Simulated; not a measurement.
# Pd2La2Se2O2, PBE: a self-consistent calculation at fixed positions

Program: an electronic-structure code (development build), plane waves with its own PAW datasets. The cell is a known structure type with other elements put in, then strained and with its atoms displaced. It was generated, and needn't be a real material.

## Input

Lengths are in Å, energies in eV and positions fractional. Keys for the starting density, mixing and convergence are left out.

```yaml
crystal:
  lattice:
    - [4.056271, 0.12651, -0.128159]
    - [0.12651, 4.139681, -0.051375]
    - [-0.277219, -0.111127, 8.914556]
  atoms:
    - { symbol: Pd, position: [0.248931, 0.759581, 0.504786] }
    - { symbol: Pd, position: [0.71205, 0.21378, 0.492118] }
    - { symbol: La, position: [0.251762, 0.249263, 0.125711] }
    - { symbol: La, position: [0.788891, 0.752961, 0.855545] }
    - { symbol: Se, position: [0.248335, 0.224879, 0.666482] }
    - { symbol: Se, position: [0.745308, 0.738431, 0.350628] }
    - { symbol: O, position: [0.275616, 0.741758, 0.007009] }
    - { symbol: O, position: [0.74577, 0.251189, 0.993488] }
kpoints:
  mp_grid: { grid: [5, 4, 2], shift: [0.5, 0.0, 0.5] }
magnetization:
  spin_polarized: false
scf:
  occupations: { method: fermi_dirac }
  lower_state_search: "off"
hamiltonian:
  pseudopotentials: { kind: paw }
  xc: pbe
basis:
  ecutwfc: 420
```

## Result

- Free energy: -38528.6808 eV per cell, -4816.0851 eV per atom (its zero depends on the PAW datasets)
- Energy extrapolated to zero smearing: -38528.6032 eV per cell
- Valence electrons: 102
- k-points at the start of the run: 20
- Spin: not polarised

Electrons near each atom are the smooth valence density's integral over a sphere (radii in Å: Pd 1.40, La 1.40, Se 1.40, O 0.95). The spheres may overlap, only waves up to 11 Å⁻¹ are summed, and the values aren't ionic charges.

| Atom | Electrons |
|---|---|
| Pd 1 | 17.55 |
| Pd 2 | 17.55 |
| La 3 | 8.32 |
| La 4 | 8.26 |
| Se 5 | 15.26 |
| Se 6 | 15.37 |
| O 7 | 5.71 |
| O 8 | 5.71 |

Long-wave Fourier components of the smooth valence density, as its integral over the cell times exp(-iG·r), in electrons:

| h k l | d, Å | Re | Im |
|---|---|---|---|
| 0 0 1 | 8.900 | -26.3 | 1.30 |
| 0 0 2 | 4.450 | 27.6 | 1.48 |
| 0 1 0 | 4.133 | 4.99 | 0.41 |
| 1 0 0 | 4.045 | -3.06 | -0.57 |
| 0 1 -1 | 3.780 | -16.1 | -4.36 |
| 1 0 -1 | 3.771 | -9.99 | -2.96 |
| 0 1 1 | 3.717 | 7.04 | 0.37 |
| 1 0 1 | 3.600 | 16.0 | 0.47 |
| 1 0 -2 | 3.089 | 27.2 | 0.50 |
| 0 1 -2 | 3.062 | 27.9 | 3.38 |
| 0 1 2 | 2.996 | -22.5 | -0.48 |
| 1 1 0 | 2.982 | 1.67 | 2.34 |
| 0 0 3 | 2.967 | 0.62 | -5.36 |
| 1 0 2 | 2.905 | -32.8 | 1.25 |

This state isn't known to be the ground state.
